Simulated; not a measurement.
# Cu2ScO4, PBE: a self-consistent calculation at fixed positions

Program: an electronic-structure code (development build), plane waves with its own PAW datasets. The cell is a crystal's, with a point defect. It was generated, and needn't be a real material.

## Input

Lengths are in Å, energies in eV and positions fractional. Keys for the starting density, mixing and convergence are left out.

```yaml
crystal:
  lattice:
    - [3.212437, 0.004361, -0.015848]
    - [-1.602442, 2.760964, 0.007205]
    - [-0.056148, -0.002943, 11.370741]
  atoms:
    - { symbol: Cu, position: [0.351032, 0.695072, 0.251545] }
    - { symbol: Cu, position: [0.710104, 0.349454, 0.743735] }
    - { symbol: Sc, position: [0.995616, 0.058715, 0.493323] }
    - { symbol: O, position: [0.317093, 0.721084, 0.089114] }
    - { symbol: O, position: [0.640631, 0.303716, 0.604335] }
    - { symbol: O, position: [0.301719, 0.635498, 0.414821] }
    - { symbol: O, position: [0.654316, 0.313249, 0.915064] }
kpoints:
  mp_grid: { grid: [6, 6, 2], shift: [0.0, 0.5, 0.5] }
magnetization:
  spin_polarized: false
scf:
  occupations: { method: fermi_dirac }
  lower_state_search: "off"
hamiltonian:
  pseudopotentials: { kind: paw }
  xc: pbe
basis:
  ecutwfc: 420
```

## Result

- Free energy: -17650.2213 eV per cell, -2521.4602 eV per atom (its zero depends on the PAW datasets)
- Energy extrapolated to zero smearing: -17650.0626 eV per cell
- Valence electrons: 73
- k-points at the start of the run: 36
- Spin: not polarised

Electrons near each atom are the smooth valence density's integral over a sphere (radii in Å: Cu 1.40, Sc 1.40, O 0.95). The spheres may overlap, only waves up to 11 Å⁻¹ are summed, and the values aren't ionic charges.

| Atom | Electrons |
|---|---|
| Cu 1 | 18.81 |
| Cu 2 | 19.49 |
| Sc 3 | 10.25 |
| O 4 | 5.23 |
| O 5 | 5.89 |
| O 6 | 5.83 |
| O 7 | 5.20 |

Long-wave Fourier components of the smooth valence density, as its integral over the cell times exp(-iG·r), in electrons:

| h k l | d, Å | Re | Im |
|---|---|---|---|
| 0 0 1 | 11.370 | -10.9 | 0.02 |
| 0 0 2 | 5.685 | -16.4 | -0.97 |
| 0 0 3 | 3.790 | -3.62 | -1.14 |
| 0 0 4 | 2.843 | 23.2 | 4.42 |
| 1 0 0 | 2.780 | -13.9 | 1.30 |
| 1 -1 0 | 2.774 | -21.1 | 2.12 |
| 0 1 0 | 2.763 | -13.9 | -0.86 |
| 1 0 -1 | 2.706 | 26.4 | -3.26 |
| 1 -1 -1 | 2.700 | -34.9 | -2.22 |
| 1 0 1 | 2.695 | -37.5 | 3.31 |
| 1 -1 1 | 2.690 | 23.0 | -4.12 |
| 0 1 -1 | 2.685 | -35.2 | 6.36 |
| 0 1 1 | 2.685 | 28.4 | -0.46 |
| 1 0 -2 | 2.506 | 11.8 | -4.37 |

This state isn't known to be the ground state.
